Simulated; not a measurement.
# BiRuF6, PBE with spin-orbit coupling: a self-consistent calculation at fixed positions

Program: an electronic-structure code (development build), plane waves with its own PAW datasets. The cell is a known structure type with other elements put in, then strained and with its atoms displaced. It was generated, and needn't be a real material.

## Input

Lengths are in Å, energies in eV and positions fractional. Keys for the starting density, mixing and convergence are left out.

```yaml
crystal:
  lattice:
    - [5.397584, -0.000165, -0.001265]
    - [-2.698935, 4.677851, -0.00101]
    - [-0.001069, -3.120255, 4.97425]
  atoms:
    - { symbol: Bi, position: [0.982696, 0.993419, 0.997075] }
    - { symbol: Ru, position: [0.493259, 0.003395, 0.497764], spin: 2, spin_axis: [-0.00018, -0.53139, 0.84713] }
    - { symbol: F, position: [0.218148, 0.877459, 0.747847] }
    - { symbol: F, position: [0.859339, 0.106808, 0.753089] }
    - { symbol: F, position: [0.643289, 0.506262, 0.754117] }
    - { symbol: F, position: [0.746487, 0.105479, 0.237214] }
    - { symbol: F, position: [0.114001, 0.877632, 0.251454] }
    - { symbol: F, position: [0.369848, 0.482463, 0.245025] }
kpoints:
  mp_grid: { grid: [4, 5, 4], shift: [0.5, 0.5, 0.0] }
magnetization:
  noncollinear: true
  spin_orbit: true
scf:
  occupations: { method: gaussian, width: 0.0183 }
hamiltonian:
  pseudopotentials: { kind: paw_fr }
  xc: pbe
basis:
  ecutwfc: 420
```

## Result

- Free energy: -23164.4977 eV per cell, -2895.5622 eV per atom (its zero depends on the PAW datasets)
- Energy extrapolated to zero smearing: -23164.4977 eV per cell
- Valence electrons: 73
- k-points at the start of the run: 80
- Spin: spinor wavefunctions
- Total spin moment of the cell: about (0.0, 0.1, 0.1) μB

Electrons near each atom are the smooth valence density's integral over a sphere (radii in Å: Bi 1.40, Ru 1.40, F 0.96). The spheres may overlap, only waves up to 11 Å⁻¹ are summed, and the values aren't ionic charges. The spin moments are the program's own, under a smooth weight round each atom that overlaps its neighbours', so an atom can show some of a neighbour's spin and they needn't add up to the total.

| Atom | Electrons | Spin moment (x, y, z), μB |
|---|---|---|
| Bi 1 | 13.32 | 0.00, 0.00, 0.00 |
| Ru 2 | 14.70 | 0.02, 0.07, 0.05 |
| F 3 | 6.73 | -0.01, -0.01, 0.02 |
| F 4 | 6.74 | 0.00, 0.02, 0.00 |
| F 5 | 6.75 | 0.02, 0.01, -0.01 |
| F 6 | 6.75 | -0.01, -0.01, 0.02 |
| F 7 | 6.71 | 0.01, 0.02, 0.00 |
| F 8 | 6.70 | 0.01, 0.00, -0.01 |

Long-wave Fourier components of the smooth valence density, as its integral over the cell times exp(-iG·r), in electrons:

| h k l | d, Å | Re | Im |
|---|---|---|---|
| 0 0 1 | 4.973 | -0.74 | 0.01 |
| 0 1 -1 | 4.464 | -0.69 | 0.20 |
| 1 -1 0 | 4.462 | 0.54 | -1.16 |
| 1 0 0 | 4.460 | -0.04 | 1.79 |
| 1 0 -1 | 3.963 | 26.9 | 0.88 |
| 0 1 0 | 3.962 | 27.5 | 0.67 |
| 1 -1 1 | 3.962 | 27.5 | 1.80 |
| 0 1 -2 | 2.917 | 11.8 | -0.42 |
| 1 -1 -1 | 2.916 | 11.3 | 1.87 |
| 1 0 1 | 2.915 | 11.4 | 2.96 |
| 1 -2 1 | 2.700 | 2.66 | 2.26 |
| 1 1 -1 | 2.700 | 1.60 | 0.37 |
| 2 -1 0 | 2.699 | 0.63 | -0.26 |
| 1 0 -2 | 2.516 | -2.98 | -0.74 |

This state isn't known to be the ground state.
